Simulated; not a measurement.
# Ba, PBE: a self-consistent calculation at fixed positions

Program: an electronic-structure code (development build), plane waves with its own PAW datasets. The system is an isolated atom, molecule or cluster in a periodic box.

## Input

Lengths are in Å, energies in eV and positions fractional. Keys for the starting density, mixing and convergence are left out.

```yaml
crystal:
  lattice:
    - [6.665851, 0.0, 0.0]
    - [0.0, 6.822239, 0.0]
    - [0.0, 0.0, 7.590052]
  atoms:
    - { symbol: Ba, position: [0.464229, 0.69586, 0.228762] }
kpoints:
  mp_grid: { grid: [1, 1, 1], shift: [0.0, 0.0, 0.0] }
magnetization:
  spin_polarized: false
scf:
  occupations: { method: fermi_dirac }
  lower_state_search: "off"
hamiltonian:
  pseudopotentials: { kind: paw }
  xc: pbe
basis:
  ecutwfc: 420
```

## Result

- Free energy: -5948.9059 eV per cell, -5948.9059 eV per atom (its zero depends on the PAW datasets)
- Energy extrapolated to zero smearing: -5948.9036 eV per cell
- Valence electrons: 10
- k-points at the start of the run: 1
- Spin: not polarised

Electrons near each atom are the smooth valence density's integral over a sphere (radii in Å: Ba 1.40). The spheres may overlap, only waves up to 11 Å⁻¹ are summed, and the values aren't ionic charges.

| Atom | Electrons |
|---|---|
| Ba 1 | 7.18 |

Long-wave Fourier components of the smooth valence density, as its integral over the cell times exp(-iG·r), in electrons:

| h k l | d, Å | Re | Im |
|---|---|---|---|
| 0 0 1 | 7.590 | 1.04 | -7.76 |
| 0 1 0 | 6.822 | -2.44 | 6.90 |
| 1 0 0 | 6.666 | -7.02 | -1.61 |
| 0 1 1 | 5.074 | 5.50 | 2.82 |
| 0 1 -1 | 5.074 | -6.05 | -1.27 |
| 1 0 1 | 5.008 | -2.14 | 5.71 |
| 1 0 -1 | 5.008 | 0.56 | -6.07 |
| 1 1 0 | 4.768 | 3.12 | -4.92 |
| 1 -1 0 | 4.768 | 0.67 | 5.79 |
| 1 1 1 | 4.037 | -3.87 | -3.25 |
| 1 1 -1 | 4.037 | 4.59 | 2.12 |
| 1 -1 1 | 4.037 | 5.06 | 0.09 |
| 1 -1 -1 | 4.037 | -4.90 | 1.25 |
| 0 0 2 | 3.795 | -4.69 | -1.28 |

This state isn't known to be the ground state.
